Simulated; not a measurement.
# As2Zn2CuO8, r2SCAN +U: a self-consistent calculation at fixed positions

Program: an electronic-structure code (development build), plane waves with its own PAW datasets. The cell is strained, with displaced atoms. It was generated, and needn't be a real material.

## Input

Lengths are in Å, energies in eV and positions fractional. Keys for the starting density, mixing and convergence are left out.

```yaml
crystal:
  lattice:
    - [5.076411, 0.057693, -0.026428]
    - [0.455287, 6.53574, 0.082145]
    - [-2.03189, -1.642743, 4.674236]
  atoms:
    - { symbol: As, position: [0.871234, 0.274257, 0.122228] }
    - { symbol: As, position: [0.132604, 0.711881, 0.848667] }
    - { symbol: Zn, position: [0.218828, 0.180224, 0.7367] }
    - { symbol: Zn, position: [0.760897, 0.810229, 0.257146] }
    - { symbol: Cu, position: [0.503157, 0.505041, 0.487788] }
    - { symbol: O, position: [0.627299, 0.15567, 0.785733] }
    - { symbol: O, position: [0.373307, 0.839961, 0.198849] }
    - { symbol: O, position: [0.191439, 0.336479, 0.145737] }
    - { symbol: O, position: [0.81942, 0.655769, 0.879951] }
    - { symbol: O, position: [0.733474, 0.505119, 0.293418] }
    - { symbol: O, position: [0.282659, 0.500086, 0.718856] }
    - { symbol: O, position: [0.902983, 0.120982, 0.344555] }
    - { symbol: O, position: [0.086493, 0.871962, 0.65547] }
kpoints:
  mp_grid: { grid: [4, 3, 4], shift: [0.5, 0.5, 0.0] }
magnetization:
  spin_polarized: false
scf:
  occupations: { method: fermi_dirac }
  lower_state_search: "off"
hamiltonian:
  pseudopotentials: { kind: paw }
  xc: r2scan
  hubbard:
    projectors: atomic
    sites: [{ species: Cu, l: d, u: 4.36, j: 0.58 }]
basis:
  ecutwfc: 500
```

## Result

- Free energy: -27555.8218 eV per cell, -2119.6786 eV per atom (its zero depends on the PAW datasets)
- Energy extrapolated to zero smearing: -27555.7624 eV per cell
- Valence electrons: 121
- k-points at the start of the run: 24
- Spin: not polarised

Electrons near each atom are the smooth valence density's integral over a sphere (radii in Å: As 1.40, Zn 1.40, Cu 1.40, O 0.95). The spheres may overlap, only waves up to 11 Å⁻¹ are summed, and the values aren't ionic charges.

| Atom | Electrons |
|---|---|
| As 1 | 16.49 |
| As 2 | 16.91 |
| Zn 3 | 11.43 |
| Zn 4 | 11.69 |
| Cu 5 | 18.94 |
| O 6 | 5.76 |
| O 7 | 5.76 |
| O 8 | 5.85 |
| O 9 | 5.76 |
| O 10 | 5.83 |
| O 11 | 5.92 |
| O 12 | 5.80 |
| O 13 | 5.90 |

Eigenvalues of the Hubbard occupation matrices (for one spin):

- Cu 5 3d: 0.80 0.99 1.00 1.00 1.00

Long-wave Fourier components of the smooth valence density, as its integral over the cell times exp(-iG·r), in electrons:

| h k l | d, Å | Re | Im |
|---|---|---|---|
| 0 1 0 | 6.197 | -17.2 | 0.93 |
| 0 0 1 | 4.684 | -0.66 | -0.27 |
| 1 0 0 | 4.674 | 6.36 | 0.55 |
| 0 1 -1 | 4.478 | 12.4 | -1.96 |
| 1 0 -1 | 4.212 | -9.83 | -2.19 |
| 1 1 -1 | 3.950 | 5.96 | -1.38 |
| 1 -1 0 | 3.825 | 14.3 | 1.63 |
| 1 1 0 | 3.645 | 16.2 | -1.31 |
| 0 1 1 | 3.272 | 5.58 | -0.22 |
| 1 -1 -1 | 3.151 | -45.7 | 3.84 |
| 0 2 0 | 3.098 | -13.6 | -3.78 |
| 0 2 -1 | 3.068 | -55.5 | 1.02 |
| 1 2 -1 | 2.840 | 18.4 | -0.65 |
| 1 0 1 | 2.813 | 45.7 | 2.90 |

This state isn't known to be the ground state.
